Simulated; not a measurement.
# Zr4C2S2, PBE: a self-consistent calculation at fixed positions

Program: an electronic-structure code (development build), plane waves with its own PAW datasets. The cell is strained, with displaced atoms. It was generated, and needn't be a real material.

## Input

Lengths are in Å, energies in eV and positions fractional. Keys for the starting density, mixing and convergence are left out.

```yaml
crystal:
  lattice:
    - [1.578701, 2.874147, -0.025598]
    - [-1.741085, 2.9679, 0.005368]
    - [-0.110424, -0.04165, 12.223761]
  atoms:
    - { symbol: Zr, position: [0.278868, 0.370316, 0.101038] }
    - { symbol: Zr, position: [0.627657, 0.699734, 0.600113] }
    - { symbol: Zr, position: [0.272056, 0.330684, 0.40665] }
    - { symbol: Zr, position: [0.674221, 0.715473, 0.913147] }
    - { symbol: C, position: [0.955598, 0.001448, 0.998094] }
    - { symbol: C, position: [0.002006, 0.01999, 0.490589] }
    - { symbol: S, position: [0.62641, 0.666661, 0.238425] }
    - { symbol: S, position: [0.293872, 0.349393, 0.766385] }
kpoints:
  mp_grid: { grid: [6, 6, 2], shift: [0.5, 0.5, 0.0] }
magnetization:
  spin_polarized: false
scf:
  occupations: { method: fermi_dirac }
  lower_state_search: "off"
hamiltonian:
  pseudopotentials: { kind: paw }
  xc: pbe
basis:
  ecutwfc: 420
```

## Result

- Free energy: -19050.1628 eV per cell, -2381.2703 eV per atom (its zero depends on the PAW datasets)
- Energy extrapolated to zero smearing: -19050.1353 eV per cell
- Valence electrons: 68
- k-points at the start of the run: 36
- Spin: not polarised

Electrons near each atom are the smooth valence density's integral over a sphere (radii in Å: Zr 1.40, C 1.06, S 1.32). The spheres may overlap, only waves up to 11 Å⁻¹ are summed, and the values aren't ionic charges.

| Atom | Electrons |
|---|---|
| Zr 1 | 10.45 |
| Zr 2 | 10.23 |
| Zr 3 | 10.48 |
| Zr 4 | 10.65 |
| C 5 | 4.11 |
| C 6 | 4.06 |
| S 7 | 5.60 |
| S 8 | 5.54 |

Long-wave Fourier components of the smooth valence density, as the integral over the cell of the density times exp(-iG·r), in electrons:

| h k l | d, Å | Re | Im |
|---|---|---|---|
| 0 0 1 | 12.222 | 1.23 | -0.64 |
| 0 0 2 | 6.111 | 11.9 | -0.16 |
| 0 0 3 | 4.074 | -1.22 | -0.20 |
| 0 0 4 | 3.055 | -7.39 | 2.74 |
| 0 1 0 | 2.955 | -7.89 | 1.70 |
| 1 1 0 | 2.917 | -12.7 | -0.79 |
| 0 1 1 | 2.880 | -7.80 | 3.33 |
| 0 1 -1 | 2.864 | 6.39 | -0.40 |
| 1 1 -1 | 2.843 | -5.82 | 3.03 |
| 1 1 1 | 2.833 | 4.24 | 2.41 |
| 1 0 0 | 2.816 | -5.86 | -1.99 |
| 1 0 -1 | 2.756 | 7.50 | 3.33 |
| 1 0 1 | 2.732 | -6.47 | 0.12 |
| 0 1 2 | 2.674 | 4.92 | 2.40 |

This state isn't known to be the ground state.
